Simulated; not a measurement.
# Re4, r2SCAN: a self-consistent calculation at fixed positions

Program: an electronic-structure code (development build), plane waves with its own PAW datasets. The cell is strained, with displaced atoms. It was generated, and needn't be a real material.

## Input

Lengths are in Å, energies in eV and positions fractional. Keys for the starting density, mixing and convergence are left out.

```yaml
crystal:
  lattice:
    - [-3.863097, 0.002281, 0.045717]
    - [-0.045717, -0.004597, 3.960825]
    - [1.906409, 3.900997, 1.952957]
  atoms:
    - { symbol: Re, position: [0.011238, 0.001153, 0.01073] }
    - { symbol: Re, position: [0.507018, 0.495789, 0.995978] }
    - { symbol: Re, position: [0.748316, 0.757173, 0.508114] }
    - { symbol: Re, position: [0.263908, 0.249721, 0.512043] }
kpoints:
  mp_grid: { grid: [5, 5, 5], shift: [0.0, 0.0, 0.5] }
magnetization:
  spin_polarized: false
scf:
  occupations: { method: fermi_dirac }
  lower_state_search: "off"
hamiltonian:
  pseudopotentials: { kind: paw }
  xc: r2scan
basis:
  ecutwfc: 500
```

## Result

- Free energy: -43522.9469 eV per cell, -10880.7367 eV per atom (its zero depends on the PAW datasets)
- Energy extrapolated to zero smearing: -43522.8934 eV per cell
- Valence electrons: 60
- k-points at the start of the run: 63
- Spin: not polarised

Electrons near each atom are the smooth valence density's integral over a sphere (radii in Å: Re 1.40). The spheres may overlap, only waves up to 11 Å⁻¹ are summed, and the values aren't ionic charges.

| Atom | Electrons |
|---|---|
| Re 1 | 13.92 |
| Re 2 | 13.93 |
| Re 3 | 13.93 |
| Re 4 | 13.92 |

Long-wave Fourier components of the smooth valence density, as its integral over the cell times exp(-iG·r), in electrons:

| h k l | d, Å | Re | Im |
|---|---|---|---|
| 0 0 1 | 3.904 | 0.02 | 0.89 |
| 0 1 0 | 3.535 | 0.46 | -0.35 |
| 0 1 1 | 3.529 | -0.23 | -1.21 |
| 1 0 0 | 3.464 | -0.95 | -0.21 |
| 1 0 -1 | 3.460 | 0.73 | 0.65 |
| 1 1 0 | 2.798 | 0.01 | 0.19 |
| 1 -1 -1 | 2.733 | 0.01 | -1.39 |
| 1 1 -1 | 2.275 | 22.7 | -0.27 |
| 1 1 1 | 2.273 | 22.5 | -2.17 |
| 1 -1 0 | 2.242 | 22.0 | -0.92 |
| 1 -1 -2 | 2.236 | 21.9 | 0.93 |
| 0 1 -1 | 2.178 | -0.39 | 0.29 |
| 0 1 2 | 2.173 | -0.05 | -1.16 |
| 1 0 1 | 2.160 | 0.60 | -0.69 |

This state isn't known to be the ground state.
